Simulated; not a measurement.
# MgPd, HSE06: a self-consistent calculation at fixed positions

Program: an electronic-structure code (development build), plane waves with its own PAW datasets. The cell matches entry 1538006 of the Crystallography Open Database, at 0.968 times its volume per atom.

## Input

Lengths are in Å, energies in eV and positions fractional. Keys for the starting density, mixing and convergence are left out.

```yaml
crystal:
  lattice:
    - [3.12573385, 0.0, 0.0]
    - [0.0, 3.12573385, 0.0]
    - [0.0, 0.0, 3.12573385]
  atoms:
    - { symbol: Mg, position: [0.0, 0.0, 0.0] }
    - { symbol: Pd, position: [0.5, 0.5, 0.5], spin: 1.0 }
kpoints:
  mp_grid: { grid: [4, 4, 4], shift: [0, 0, 0] }
magnetization:
  spin_polarized: true
scf:
  occupations: { method: gaussian, width: 0.1446 }
hamiltonian:
  pseudopotentials: { kind: paw }
  xc: hse06
basis:
  ecutwfc: 420
```

## Result

The hybrid ran on the mesh above. Its free energy and density were then corrected to a 6×6×6 mesh, by adding the change that a PBE run showed between the two meshes.

- Free energy: -8900.9383 eV per cell, -4450.4692 eV per atom (its zero depends on the PAW datasets)
- Valence electrons: 28
- k-points at the start of the run: 10
- Spin: collinear, with every site's spin moment under 0.01 μB

Electrons near each atom are the smooth valence density's integral over a sphere (radii in Å: Mg 1.40, Pd 1.40). The spheres may overlap, only waves up to 11 Å⁻¹ are summed, and the values aren't ionic charges.

| Atom | Electrons |
|---|---|
| Mg 1 | 9.28 |
| Pd 2 | 17.39 |

Long-wave Fourier components of the smooth valence density, as its integral over the cell times exp(-iG·r), in electrons:

| h k l | d, Å | Re | Im |
|---|---|---|---|
| 0 0 1 | 3.126 | -4.84 | 0.00 |
| 0 1 0 | 3.126 | -4.84 | 0.00 |
| 1 0 0 | 3.126 | -4.84 | 0.00 |
| 0 1 1 | 2.210 | 14.6 | 0.00 |
| 0 1 -1 | 2.210 | 14.6 | 0.00 |
| 1 0 1 | 2.210 | 14.6 | 0.00 |
| 1 0 -1 | 2.210 | 14.6 | 0.00 |
| 1 1 0 | 2.210 | 14.6 | 0.00 |
| 1 -1 0 | 2.210 | 14.6 | 0.00 |
| 1 1 1 | 1.805 | -0.87 | 0.00 |
| 1 1 -1 | 1.805 | -0.87 | 0.00 |
| 1 -1 1 | 1.805 | -0.87 | 0.00 |
| 1 -1 -1 | 1.805 | -0.87 | 0.00 |
| 0 0 2 | 1.563 | 9.44 | 0.00 |

This state isn't known to be the ground state.
